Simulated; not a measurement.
# H4O4Pb4I4, a composed functional: a self-consistent calculation at fixed positions

Program: an electronic-structure code (development build), plane waves with its own PAW datasets. The cell is a known structure type with other elements put in, then strained and with its atoms displaced. It was generated, and needn't be a real material.

## Input

Lengths are in Å, energies in eV and positions fractional. Keys for the starting density, mixing and convergence are left out.

```yaml
crystal:
  lattice:
    - [7.805594, -0.003196, -0.000298]
    - [-0.001768, 4.318452, 0.00143]
    - [-0.000405, 0.003506, 10.562518]
  atoms:
    - { symbol: H, position: [0.295095, 0.254049, 0.383703] }
    - { symbol: H, position: [0.201734, 0.743981, 0.886593] }
    - { symbol: H, position: [0.800808, 0.240899, 0.114727] }
    - { symbol: H, position: [0.70155, 0.753109, 0.61617] }
    - { symbol: O, position: [0.378416, 0.242207, 0.460782] }
    - { symbol: O, position: [0.11923, 0.742042, 0.963195] }
    - { symbol: O, position: [0.887879, 0.244204, 0.035245] }
    - { symbol: O, position: [0.616516, 0.757892, 0.541108] }
    - { symbol: Pb, position: [0.190619, 0.236217, 0.081317] }
    - { symbol: Pb, position: [0.313813, 0.766644, 0.582136] }
    - { symbol: Pb, position: [0.680123, 0.255202, 0.411988] }
    - { symbol: Pb, position: [0.799572, 0.746121, 0.915541] }
    - { symbol: I, position: [0.063197, 0.724922, 0.318964] }
    - { symbol: I, position: [0.451417, 0.258549, 0.82284] }
    - { symbol: I, position: [0.562193, 0.736108, 0.18522] }
    - { symbol: I, position: [0.946204, 0.247864, 0.678013] }
kpoints:
  mp_grid: { grid: [3, 4, 2], shift: [0.5, 0.0, 0.5] }
magnetization:
  spin_polarized: false
scf:
  occupations: { method: fermi_dirac, width: 0.1403 }
  lower_state_search: "off"
hamiltonian:
  pseudopotentials: { kind: paw }
  xc:
    exchange: { pbe: { weight: 1.0, kappa: 0.983, mu: 0.1929 } }
    correlation: pbe
basis:
  ecutwfc: 420
```

## Result

- Free energy: -79756.3759 eV per cell, -4984.7735 eV per atom (its zero depends on the PAW datasets)
- Energy extrapolated to zero smearing: -79756.3759 eV per cell
- Valence electrons: 152
- k-points at the start of the run: 12
- Spin: not polarised

Electrons near each atom are the smooth valence density's integral over a sphere (radii in Å: H 0.66, O 0.95, Pb 1.40, I 1.40). The spheres may overlap, only waves up to 11 Å⁻¹ are summed, and the values aren't ionic charges.

| Atom | Electrons |
|---|---|
| H 1 | 0.88 |
| H 2 | 0.90 |
| H 3 | 0.81 |
| H 4 | 0.89 |
| O 5 | 5.71 |
| O 6 | 5.70 |
| O 7 | 5.67 |
| O 8 | 5.72 |
| Pb 9 | 11.78 |
| Pb 10 | 11.78 |
| Pb 11 | 11.78 |
| Pb 12 | 11.75 |
| I 13 | 15.09 |
| I 14 | 15.10 |
| I 15 | 15.10 |
| I 16 | 15.09 |

Long-wave Fourier components of the smooth valence density, as its integral over the cell times exp(-iG·r), in electrons:

| h k l | d, Å | Re | Im |
|---|---|---|---|
| 0 0 1 | 10.562 | -0.04 | -0.54 |
| 1 0 0 | 7.806 | -1.74 | 0.11 |
| 1 0 -1 | 6.278 | 9.21 | 0.86 |
| 1 0 1 | 6.277 | 7.61 | 0.97 |
| 0 0 2 | 5.281 | 5.42 | 1.17 |
| 1 0 -2 | 4.374 | 9.26 | 0.74 |
| 1 0 2 | 4.374 | -8.66 | -3.94 |
| 0 1 0 | 4.319 | -1.93 | -0.20 |
| 0 1 1 | 3.998 | 18.8 | 1.83 |
| 0 1 -1 | 3.996 | -20.0 | -2.84 |
| 2 0 0 | 3.903 | 10.1 | -4.10 |
| 1 -1 0 | 3.780 | -0.17 | -0.65 |
| 1 1 0 | 3.777 | -0.70 | -1.58 |
| 2 0 -1 | 3.661 | 33.4 | -1.81 |

This state isn't known to be the ground state.
